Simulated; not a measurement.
# Pb2Si4Al4, PBE: a self-consistent calculation at fixed positions

Program: an electronic-structure code (development build), plane waves with its own PAW datasets. The cell is a known structure type with other elements put in, then strained and with its atoms displaced. It was generated, and needn't be a real material.

## Input

Lengths are in Å, energies in eV and positions fractional. Keys for the starting density, mixing and convergence are left out.

```yaml
crystal:
  lattice:
    - [6.878267, 0.086442, -0.005723]
    - [0.086442, 7.382285, -0.133941]
    - [-0.002787, -0.065227, 3.478136]
  atoms:
    - { symbol: Pb, position: [0.986257, 0.984144, 0.016292], spin: 0.1 }
    - { symbol: Pb, position: [0.487604, 0.522834, 0.952688], spin: 0.1 }
    - { symbol: Si, position: [0.369004, 0.880127, 0.955871], spin: 0.1 }
    - { symbol: Si, position: [0.119465, 0.406742, 0.025187], spin: 0.1 }
    - { symbol: Si, position: [0.65425, 0.132548, 0.101808], spin: 0.1 }
    - { symbol: Si, position: [0.879522, 0.614803, 0.933604], spin: 0.1 }
    - { symbol: Al, position: [0.181627, 0.688205, 0.517836], spin: 0.1 }
    - { symbol: Al, position: [0.320085, 0.18077, 0.491295], spin: 0.1 }
    - { symbol: Al, position: [0.83166, 0.296408, 0.514865], spin: 0.1 }
    - { symbol: Al, position: [0.671503, 0.795712, 0.446666], spin: 0.1 }
kpoints:
  mp_grid: { grid: [3, 3, 5], shift: [0.5, 0.5, 0.5] }
magnetization:
  spin_polarized: true
scf:
  occupations: { method: fermi_dirac, width: 0.0767 }
hamiltonian:
  pseudopotentials: { kind: paw }
  xc: pbe
basis:
  ecutwfc: 420
total_charge: -1.0
```

## Result

- Free energy: -28490.1555 eV per cell, -2849.0155 eV per atom (its zero depends on the PAW datasets)
- Energy extrapolated to zero smearing: -28490.1119 eV per cell
- Valence electrons: 57
- k-points at the start of the run: 23
- Spin: collinear, with every site's spin moment under 0.01 μB

Electrons near each atom are the smooth valence density's integral over a sphere (radii in Å: Pb 1.40, Si 1.40, Al 1.40). The spheres may overlap, only waves up to 11 Å⁻¹ are summed, and the values aren't ionic charges.

| Atom | Electrons |
|---|---|
| Pb 1 | 12.31 |
| Pb 2 | 12.29 |
| Si 3 | 3.49 |
| Si 4 | 3.56 |
| Si 5 | 3.58 |
| Si 6 | 3.63 |
| Al 7 | 2.30 |
| Al 8 | 2.01 |
| Al 9 | 2.31 |
| Al 10 | 2.18 |

Long-wave Fourier components of the smooth valence density, as its integral over the cell times exp(-iG·r), in electrons:

| h k l | d, Å | Re | Im |
|---|---|---|---|
| 0 1 0 | 7.377 | -0.43 | 3.22 |
| 1 0 0 | 6.877 | 0.68 | 0.29 |
| 1 1 0 | 5.092 | 16.1 | 1.25 |
| 1 -1 0 | 4.970 | 14.3 | 2.54 |
| 0 2 0 | 3.688 | 15.3 | -1.29 |
| 0 0 1 | 3.476 | 19.1 | 1.36 |
| 2 0 0 | 3.438 | 14.3 | 2.90 |
| 1 2 0 | 3.284 | 2.81 | 3.14 |
| 1 -2 0 | 3.218 | -1.37 | -4.16 |
| 0 1 -1 | 3.190 | 1.39 | 5.75 |
| 2 1 0 | 3.146 | -2.27 | 2.55 |
| 1 0 -1 | 3.104 | -0.18 | 2.52 |
| 1 0 1 | 3.101 | 1.47 | -2.44 |
| 0 1 1 | 3.101 | -1.39 | -1.61 |

This state isn't known to be the ground state.
